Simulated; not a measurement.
# MnCl, HSE06: a self-consistent calculation at fixed positions

Program: an electronic-structure code (development build), plane waves with its own PAW datasets. The cell is a known structure type with other elements put in, then strained and with its atoms displaced. It was generated, and needn't be a real material.

## Input

Lengths are in Å, energies in eV and positions fractional. Keys for the starting density, mixing and convergence are left out.

```yaml
crystal:
  lattice:
    - [-0.004343, 2.647376, 2.641239]
    - [2.651382, -0.002557, 2.639453]
    - [2.652937, 2.647146, -0.004113]
  atoms:
    - { symbol: Mn, position: [0.498579, 0.506459, 0.49445], spin: 4.5 }
    - { symbol: Cl, position: [0.014795, 0.987661, 0.002269], spin: 0.0 }
kpoints:
  mp_grid: { grid: [4, 4, 4], shift: [0, 0, 0] }
magnetization:
  spin_polarized: true
scf:
  occupations: { method: fermi_dirac }
hamiltonian:
  pseudopotentials: { kind: paw }
  xc: hse06
basis:
  ecutwfc: 420
```

## Result

The hybrid ran on the mesh above. Its free energy and density were then corrected to a 6×6×6 mesh, by adding the change that a PBE run showed between the two meshes.

- Free energy: -4978.5778 eV per cell, -2489.2889 eV per atom (its zero depends on the PAW datasets)
- Valence electrons: 22
- k-points at the start of the run: 36
- Spin: collinear
- Total spin moment of the cell: about 4.4 μB

Electrons near each atom are the smooth valence density's integral over a sphere (radii in Å: Mn 1.40, Cl 1.28). The spheres may overlap, only waves up to 11 Å⁻¹ are summed, and the values aren't ionic charges. The spin moments are the program's own, from other spheres that don't overlap.

| Atom | Electrons | Spin moment, μB |
|---|---|---|
| Mn 1 | 13.88 | 4.20 |
| Cl 2 | 6.30 | 0.08 |

Long-wave Fourier components of the smooth valence density, as its integral over the cell times exp(-iG·r), in electrons:

| h k l | d, Å | Re | Im |
|---|---|---|---|
| 1 0 0 | 3.061 | -6.93 | -0.43 |
| 0 0 1 | 3.060 | -6.90 | -0.42 |
| 0 1 0 | 3.058 | -6.91 | 0.71 |
| 1 1 1 | 3.054 | -6.91 | -0.14 |
| 0 1 1 | 2.654 | 12.4 | 0.12 |
| 1 0 1 | 2.648 | 12.4 | 0.12 |
| 1 1 0 | 2.642 | 12.4 | -0.35 |
| 1 -1 0 | 1.876 | 8.23 | 0.17 |
| 1 0 -1 | 1.875 | 8.25 | -0.27 |
| 1 1 2 | 1.874 | 8.24 | 0.23 |
| 0 1 -1 | 1.871 | 8.21 | -0.44 |
| 1 2 1 | 1.871 | 8.22 | -0.21 |
| 2 1 1 | 1.870 | 8.21 | -0.05 |
| 1 -1 -1 | 1.601 | -5.48 | -0.15 |

This state isn't known to be the ground state.
